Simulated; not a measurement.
# Cu2Ga2S4, r2SCAN: a self-consistent calculation at fixed positions

Program: an electronic-structure code (development build), plane waves with its own PAW datasets. The cell matches entry 9009886 of the Crystallography Open Database, at 0.967 times its volume per atom.

## Input

Lengths are in Å, energies in eV and positions fractional. Keys for the starting density, mixing and convergence are left out.

```yaml
crystal:
  lattice:
    - [-2.64382999, 2.64382999, 5.17863178]
    - [2.64382999, -2.64382999, 5.17863178]
    - [2.64382999, 2.64382999, -5.17863178]
  atoms:
    - { symbol: Cu, position: [0.0, 0.0, 0.0] }
    - { symbol: Cu, position: [0.75, 0.25, 0.5] }
    - { symbol: Ga, position: [0.5, 0.5, 0.0] }
    - { symbol: Ga, position: [0.25, 0.75, 0.5] }
    - { symbol: S, position: [0.375, 0.37885, 0.50385] }
    - { symbol: S, position: [0.62115, 0.125, 0.99615] }
    - { symbol: S, position: [0.875, 0.87115, 0.49615] }
    - { symbol: S, position: [0.12885, 0.625, 0.00385] }
kpoints:
  mp_grid: { grid: [4, 4, 5], shift: [0.5, 0.5, 0.0] }
magnetization:
  spin_polarized: false
scf:
  occupations: { method: fermi_dirac }
  lower_state_search: "off"
hamiltonian:
  pseudopotentials: { kind: paw }
  xc: r2scan
basis:
  ecutwfc: 500
```

## Result

- Free energy: -24471.9296 eV per cell, -3058.9912 eV per atom (its zero depends on the PAW datasets)
- Energy extrapolated to zero smearing: -24471.9296 eV per cell
- Valence electrons: 88
- k-points at the start of the run: 26
- Spin: not polarised

Electrons near each atom are the smooth valence density's integral over a sphere (radii in Å: Cu 1.40, Ga 1.40, S 1.32). The spheres may overlap, only waves up to 11 Å⁻¹ are summed, and the values aren't ionic charges.

| Atom | Electrons |
|---|---|
| Cu 1 | 18.90 |
| Cu 2 | 18.90 |
| Ga 3 | 12.48 |
| Ga 4 | 12.48 |
| S 5 | 5.55 |
| S 6 | 5.55 |
| S 7 | 5.55 |
| S 8 | 5.55 |

Long-wave Fourier components of the smooth valence density, as its integral over the cell times exp(-iG·r), in electrons:

| h k l | d, Å | Re | Im |
|---|---|---|---|
| 0 1 0 | 4.709 | 5.88 | -5.88 |
| 0 1 -1 | 4.709 | 5.88 | 5.88 |
| 1 0 0 | 4.709 | 5.88 | 5.88 |
| 1 0 -1 | 4.709 | 5.88 | -5.88 |
| 0 2 -1 | 3.031 | 47.5 | -10.8 |
| 1 1 0 | 3.031 | 47.5 | 10.8 |
| 1 1 -2 | 3.031 | 47.5 | 10.8 |
| 2 0 -1 | 3.031 | 47.5 | -10.8 |
| 1 2 -2 | 2.891 | 5.65 | -5.65 |
| 1 2 -1 | 2.891 | 5.65 | 5.65 |
| 2 1 -2 | 2.891 | 5.65 | 5.65 |
| 2 1 -1 | 2.891 | 5.65 | -5.65 |
| 1 -1 1 | 2.644 | 36.1 | 0.00 |
| 1 -1 -1 | 2.644 | 36.1 | 0.00 |

This state isn't known to be the ground state.
